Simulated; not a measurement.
# O6BaPb, PBE: a self-consistent calculation at fixed positions

Program: an electronic-structure code (development build), plane waves with its own PAW datasets. The cell is a known structure type with other elements put in, at an estimated volume. It was generated, and needn't be a real material.

## Input

Lengths are in Å, energies in eV and positions fractional. Keys for the starting density, mixing and convergence are left out.

```yaml
crystal:
  lattice:
    - [4.624341, 0.0, 0.0]
    - [-0.549944, 4.591525, 0.0]
    - [-0.549944, -0.619745, 4.549506]
  atoms:
    - { symbol: O, position: [0.272, 0.272, 0.861] }
    - { symbol: O, position: [0.861, 0.272, 0.272] }
    - { symbol: O, position: [0.272, 0.861, 0.272] }
    - { symbol: O, position: [0.728, 0.728, 0.139] }
    - { symbol: O, position: [0.728, 0.139, 0.728] }
    - { symbol: O, position: [0.139, 0.728, 0.728] }
    - { symbol: Ba, position: [0.5, 0.5, 0.5] }
    - { symbol: Pb, position: [0.0, 0.0, 0.0] }
kpoints:
  mp_grid: { grid: [4, 4, 4], shift: [0.5, 0.5, 0.5] }
magnetization:
  spin_polarized: false
scf:
  occupations: { method: fermi_dirac, width: 0.0418 }
  lower_state_search: "off"
hamiltonian:
  pseudopotentials: { kind: paw }
  xc: pbe
basis:
  ecutwfc: 420
```

## Result

- Free energy: -21240.7644 eV per cell, -2655.0956 eV per atom (its zero depends on the PAW datasets)
- Energy extrapolated to zero smearing: -21240.7428 eV per cell
- Valence electrons: 60
- k-points at the start of the run: 10
- Spin: not polarised

Electrons near each atom are the smooth valence density's integral over a sphere (radii in Å: O 0.95, Ba 1.40, Pb 1.40). The spheres may overlap, only waves up to 11 Å⁻¹ are summed, and the values aren't ionic charges.

| Atom | Electrons |
|---|---|
| O 1 | 5.56 |
| O 2 | 5.56 |
| O 3 | 5.56 |
| O 4 | 5.56 |
| O 5 | 5.56 |
| O 6 | 5.56 |
| Ba 7 | 7.60 |
| Pb 8 | 13.79 |

Long-wave Fourier components of the smooth valence density, as its integral over the cell times exp(-iG·r), in electrons:

| h k l | d, Å | Re | Im |
|---|---|---|---|
| 0 1 0 | 4.550 | 7.90 | 0.00 |
| 0 0 1 | 4.550 | 7.90 | 0.00 |
| 1 0 0 | 4.550 | 7.90 | 0.00 |
| 0 1 -1 | 3.459 | 6.03 | 0.00 |
| 1 -1 0 | 3.459 | 6.03 | 0.00 |
| 1 0 -1 | 3.459 | 6.03 | 0.00 |
| 0 1 1 | 3.020 | 14.2 | 0.00 |
| 1 0 1 | 3.020 | 14.2 | 0.00 |
| 1 1 0 | 3.020 | 14.2 | 0.00 |
| 1 -1 1 | 2.753 | 11.1 | 0.00 |
| 1 -1 -1 | 2.753 | 11.1 | 0.00 |
| 1 1 -1 | 2.753 | 11.1 | 0.00 |
| 1 1 1 | 2.331 | -13.8 | 0.00 |
| 0 2 0 | 2.275 | -7.66 | 0.00 |

This state isn't known to be the ground state.
